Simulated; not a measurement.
# WB2, HSE06: a self-consistent calculation at fixed positions

Program: an electronic-structure code (development build), plane waves with its own PAW datasets. The cell is a known structure type with other elements put in, at an estimated volume. It was generated, and needn't be a real material.

## Input

Lengths are in Å, energies in eV and positions fractional. Keys for the starting density, mixing and convergence are left out.

```yaml
crystal:
  lattice:
    - [0.0, 2.692105, 0.0]
    - [2.692105, 0.0, 0.0]
    - [1.346052, 1.346052, -3.302271]
  atoms:
    - { symbol: W, position: [0.0, 0.0, 0.0] }
    - { symbol: B, position: [0.333, 0.333, 0.334] }
    - { symbol: B, position: [0.667, 0.667, 0.666] }
kpoints:
  mp_grid: { grid: [5, 5, 4], shift: [0, 0, 0] }
magnetization:
  spin_polarized: false
scf:
  occupations: { method: cold, width: 0.0439 }
hamiltonian:
  pseudopotentials: { kind: paw }
  xc: hse06
basis:
  ecutwfc: 420
```

## Result

The hybrid ran on the mesh above. Its free energy and density were then corrected to a 7×7×5 mesh, by adding the change that a PBE run showed between the two meshes.

- Free energy: -10694.5591 eV per cell, -3564.8530 eV per atom (its zero depends on the PAW datasets)
- Valence electrons: 20
- k-points at the start of the run: 33
- Spin: not polarised

Electrons near each atom are the smooth valence density's integral over a sphere (radii in Å: W 1.40, B 1.15). The spheres may overlap, only waves up to 11 Å⁻¹ are summed, and the values aren't ionic charges.

| Atom | Electrons |
|---|---|
| W 1 | 13.80 |
| B 2 | 3.39 |
| B 3 | 3.39 |

Long-wave Fourier components of the smooth valence density, as its integral over the cell times exp(-iG·r), in electrons:

| h k l | d, Å | Re | Im |
|---|---|---|---|
| 0 0 1 | 3.302 | 6.65 | 0.00 |
| 0 1 0 | 2.493 | 4.82 | 0.00 |
| 0 1 1 | 2.493 | 4.82 | 0.00 |
| 1 0 0 | 2.493 | 4.82 | 0.00 |
| 1 0 1 | 2.493 | 4.82 | 0.00 |
| 1 1 1 | 1.904 | 4.28 | 0.00 |
| 1 -1 0 | 1.904 | 4.29 | 0.00 |
| 0 1 2 | 1.704 | 3.03 | 0.00 |
| 0 1 -1 | 1.704 | 3.04 | 0.00 |
| 1 0 2 | 1.704 | 3.03 | 0.00 |
| 1 0 -1 | 1.704 | 3.04 | 0.00 |
| 0 0 2 | 1.651 | 2.22 | 0.00 |
| 1 1 0 | 1.649 | 2.26 | 0.00 |
| 1 1 2 | 1.649 | 2.26 | 0.00 |

This state isn't known to be the ground state.
